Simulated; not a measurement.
# Mn2As4Ba2, r2SCAN +U: a self-consistent calculation at fixed positions

Program: an electronic-structure code (development build), plane waves with its own PAW datasets. The cell is a known structure type with other elements put in, then strained and with its atoms displaced. It was generated, and needn't be a real material.

## Input

Lengths are in Å, energies in eV and positions fractional. Keys for the starting density, mixing and convergence are left out.

```yaml
crystal:
  lattice:
    - [0.005292, 4.366069, 0.009988]
    - [4.283037, 0.005292, 0.002989]
    - [2.136135, 2.158847, -11.650215]
  atoms:
    - { symbol: Mn, position: [0.704957, 0.278838, 0.500691] }
    - { symbol: Mn, position: [0.272859, 0.751284, 0.498553] }
    - { symbol: As, position: [0.509445, 0.989317, 0.998947] }
    - { symbol: As, position: [0.987445, 0.479809, 0.011094] }
    - { symbol: As, position: [0.362305, 0.315976, 0.370207] }
    - { symbol: As, position: [0.618645, 0.645014, 0.636387] }
    - { symbol: Ba, position: [0.161835, 0.109925, 0.768823] }
    - { symbol: Ba, position: [0.911388, 0.861529, 0.22286] }
kpoints:
  mp_grid: { grid: [4, 4, 2], shift: [0.0, 0.5, 0.0] }
magnetization:
  spin_polarized: false
scf:
  occupations: { method: fermi_dirac, width: 0.0127 }
  lower_state_search: "off"
hamiltonian:
  pseudopotentials: { kind: paw }
  xc: r2scan
  hubbard:
    projectors: all-electron-ortho-atomic
    sites: [{ species: Mn, l: d, u_eff: 3.56 }]
basis:
  ecutwfc: 500
```

## Result

- Free energy: -39190.8898 eV per cell, -4898.8612 eV per atom (its zero depends on the PAW datasets)
- Energy extrapolated to zero smearing: -39190.8878 eV per cell
- Valence electrons: 110
- k-points at the start of the run: 16
- Spin: not polarised

Electrons near each atom are the smooth valence density's integral over a sphere (radii in Å: Mn 1.40, As 1.40, Ba 1.40). The spheres may overlap, only waves up to 11 Å⁻¹ are summed, and the values aren't ionic charges.

| Atom | Electrons |
|---|---|
| Mn 1 | 14.27 |
| Mn 2 | 14.21 |
| As 3 | 13.78 |
| As 4 | 13.79 |
| As 5 | 14.20 |
| As 6 | 14.22 |
| Ba 7 | 7.37 |
| Ba 8 | 7.37 |

Eigenvalues of the Hubbard occupation matrices (for one spin):

- Mn 1 3d: 0.08 0.15 0.74 0.94 0.96
- Mn 2 3d: 0.08 0.14 0.79 0.94 0.95

Long-wave Fourier components of the smooth valence density, as its integral over the cell times exp(-iG·r), in electrons:

| h k l | d, Å | Re | Im |
|---|---|---|---|
| 0 0 1 | 11.657 | -16.9 | -0.50 |
| 0 0 2 | 5.828 | 36.9 | -2.19 |
| 1 0 0 | 4.295 | -14.5 | -1.52 |
| 1 0 1 | 4.288 | 12.1 | -0.79 |
| 0 1 0 | 4.214 | -6.64 | -1.33 |
| 0 1 1 | 4.212 | 3.88 | 0.25 |
| 0 0 3 | 3.885 | 13.8 | -3.80 |
| 1 0 -1 | 3.814 | 22.5 | 6.27 |
| 1 0 2 | 3.799 | 9.12 | 0.64 |
| 0 1 -1 | 3.753 | 18.7 | 1.14 |
| 0 1 2 | 3.749 | 13.8 | 2.35 |
| 1 0 -2 | 3.194 | -25.0 | 3.14 |
| 1 0 3 | 3.180 | -23.7 | 0.44 |
| 0 1 -2 | 3.156 | -24.2 | -5.05 |

A later search on this cell and these settings reached a state 4.4 meV per atom lower, so the state above isn't the ground state.
